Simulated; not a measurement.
# Sr2Ni2O4, PBE with spin-orbit coupling: a self-consistent calculation at fixed positions

Program: an electronic-structure code (development build), plane waves with its own PAW datasets. The cell matches entry 2002309 of the Crystallography Open Database, at 1.040 times its volume per atom.

## Input

Lengths are in Å, energies in eV and positions fractional. Keys for the starting density, mixing and convergence are left out.

```yaml
crystal:
  lattice:
    - [3.62819, 0.0, 0.0]
    - [1.814095, -8.288809, 0.0]
    - [0.0, 0.0, -3.966592]
  atoms:
    - { symbol: Sr, position: [0.331, 0.338, 0.75] }
    - { symbol: Sr, position: [0.669, 0.662, 0.25] }
    - { symbol: Ni, position: [0.061, 0.878, 0.75], spin: 2, spin_axis: [0.06763, -0.17449, 0.98233] }
    - { symbol: Ni, position: [0.939, 0.122, 0.25], spin: 2, spin_axis: [0.06763, -0.17449, 0.98233] }
    - { symbol: O, position: [0.945, 0.11, 0.75] }
    - { symbol: O, position: [0.055, 0.89, 0.25] }
    - { symbol: O, position: [0.181, 0.638, 0.75] }
    - { symbol: O, position: [0.819, 0.362, 0.25] }
kpoints:
  mp_grid: { grid: [5, 2, 5], shift: [0.5, 0.5, 0.0] }
magnetization:
  noncollinear: true
  spin_orbit: true
scf:
  occupations: { method: cold, width: 0.1302 }
hamiltonian:
  pseudopotentials: { kind: paw_fr }
  xc: pbe
basis:
  ecutwfc: 420
```

## Result

- Free energy: -21043.5766 eV per cell, -2630.4471 eV per atom (its zero depends on the PAW datasets)
- Energy extrapolated to zero smearing: -21043.5776 eV per cell
- Valence electrons: 80
- k-points at the start of the run: 25
- Spin: spinor wavefunctions
- Total spin moment of the cell: about (0.0, -0.1, 0.8) μB

Electrons near each atom are the smooth valence density's integral over a sphere (radii in Å: Sr 1.40, Ni 1.38, O 0.95). The spheres may overlap, only waves up to 11 Å⁻¹ are summed, and the values aren't ionic charges. The spin moments are the program's own, under a smooth weight round each atom that overlaps its neighbours', so an atom can show some of a neighbour's spin and they needn't add up to the total.

| Atom | Electrons | Spin moment (x, y, z), μB |
|---|---|---|
| Sr 1 | 8.12 | 0.00, 0.00, 0.00 |
| Sr 2 | 8.12 | 0.00, 0.00, 0.00 |
| Ni 3 | 17.89 | 0.02, -0.02, 0.34 |
| Ni 4 | 17.89 | 0.02, -0.02, 0.34 |
| O 5 | 5.63 | 0.01, -0.01, 0.10 |
| O 6 | 5.63 | 0.01, -0.01, 0.10 |
| O 7 | 5.60 | 0.00, 0.00, 0.01 |
| O 8 | 5.60 | 0.00, 0.00, 0.01 |

Long-wave Fourier components of the smooth valence density, as its integral over the cell times exp(-iG·r), in electrons:

| h k l | d, Å | Re | Im |
|---|---|---|---|
| 0 1 0 | 8.289 | 17.0 | 0.00 |
| 0 2 0 | 4.144 | -4.34 | 0.00 |
| 0 1 1 | 3.578 | -12.0 | 0.00 |
| 0 1 -1 | 3.578 | 12.0 | 0.00 |
| 1 0 0 | 3.544 | 34.7 | 0.00 |
| 1 1 0 | 3.544 | 34.7 | 0.00 |
| 1 2 0 | 3.033 | 16.2 | 0.00 |
| 1 -1 0 | 3.033 | 16.2 | 0.00 |
| 0 2 1 | 2.866 | -17.1 | 0.00 |
| 0 2 -1 | 2.866 | 17.1 | 0.00 |
| 0 3 0 | 2.763 | -5.64 | 0.00 |
| 1 0 1 | 2.643 | 21.1 | 0.00 |
| 1 0 -1 | 2.643 | -21.1 | 0.00 |
| 1 1 1 | 2.643 | -21.1 | 0.00 |

This state isn't known to be the ground state.
